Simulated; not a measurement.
# Re4Se8Ga, a composed functional: a self-consistent calculation at fixed positions

Program: an electronic-structure code (development build), plane waves with its own PAW datasets. The cell is a known structure type with other elements put in, at an estimated volume. It was generated, and needn't be a real material.

## Input

Lengths are in Å, energies in eV and positions fractional. Keys for the starting density, mixing and convergence are left out.

```yaml
crystal:
  lattice:
    - [0.0, 7.19853504, 0.0]
    - [3.63014513, -3.59926803, 5.11232688]
    - [3.63014513, 3.59926803, -5.11232688]
  atoms:
    - { symbol: Re, position: [0.707, 0.9, 0.1] }
    - { symbol: Re, position: [0.093, 0.9, 0.1] }
    - { symbol: Re, position: [0.104, 0.893, 0.685] }
    - { symbol: Re, position: [0.104, 0.315, 0.107] }
    - { symbol: Se, position: [0.408, 0.145, 0.855] }
    - { symbol: Se, position: [0.882, 0.145, 0.855] }
    - { symbol: Se, position: [0.871, 0.156, 0.414] }
    - { symbol: Se, position: [0.871, 0.586, 0.844] }
    - { symbol: Se, position: [0.927, 0.646, 0.354] }
    - { symbol: Se, position: [0.365, 0.646, 0.354] }
    - { symbol: Se, position: [0.373, 0.645, 0.899] }
    - { symbol: Se, position: [0.373, 0.101, 0.355] }
    - { symbol: Ga, position: [0.5, 0.5, 0.5] }
kpoints:
  mp_grid: { grid: [3, 3, 3], shift: [0.0, 0.0, 0.0] }
magnetization:
  spin_polarized: false
scf:
  occupations: { method: fermi_dirac, width: 0.0282 }
  lower_state_search: "off"
hamiltonian:
  pseudopotentials: { kind: paw }
  xc:
    exchange: { pbe: { weight: 1.0, kappa: 0.453, mu: 0.1696 } }
    correlation: pbe
basis:
  ecutwfc: 420
```

## Result

- Free energy: -90387.3180 eV per cell, -6952.8706 eV per atom (its zero depends on the PAW datasets)
- Energy extrapolated to zero smearing: -90387.3022 eV per cell
- Valence electrons: 201
- k-points at the start of the run: 8
- Spin: not polarised

Electrons near each atom are the smooth valence density's integral over a sphere (radii in Å: Re 1.40, Se 1.40, Ga 1.40). The spheres may overlap, only waves up to 11 Å⁻¹ are summed, and the values aren't ionic charges.

| Atom | Electrons |
|---|---|
| Re 1 | 13.67 |
| Re 2 | 13.67 |
| Re 3 | 13.75 |
| Re 4 | 13.75 |
| Se 5 | 15.18 |
| Se 6 | 15.18 |
| Se 7 | 15.20 |
| Se 8 | 15.20 |
| Se 9 | 15.10 |
| Se 10 | 15.10 |
| Se 11 | 15.03 |
| Se 12 | 15.03 |
| Ga 13 | 12.23 |

Long-wave Fourier components of the smooth valence density, as its integral over the cell times exp(-iG·r), in electrons:

| h k l | d, Å | Re | Im |
|---|---|---|---|
| 0 1 0 | 5.920 | 12.4 | 9.58 |
| 0 0 1 | 5.920 | 12.4 | -9.58 |
| 1 -1 1 | 5.886 | 17.3 | 12.5 |
| 1 0 0 | 5.886 | 17.3 | -12.5 |
| 0 1 -1 | 5.112 | 8.80 | 1.43 |
| 1 0 1 | 5.112 | 8.09 | 0.00 |
| 1 -1 0 | 5.112 | 8.09 | 0.00 |
| 0 1 1 | 3.630 | 15.4 | 0.00 |
| 1 1 0 | 3.615 | 15.3 | -0.19 |
| 1 -2 1 | 3.615 | 15.3 | 0.19 |
| 1 -1 2 | 3.615 | 15.3 | 0.19 |
| 1 0 -1 | 3.615 | 15.3 | -0.19 |
| 2 -1 1 | 3.599 | 16.8 | 0.00 |
| 1 0 2 | 3.090 | -13.7 | -11.4 |

This state isn't known to be the ground state.
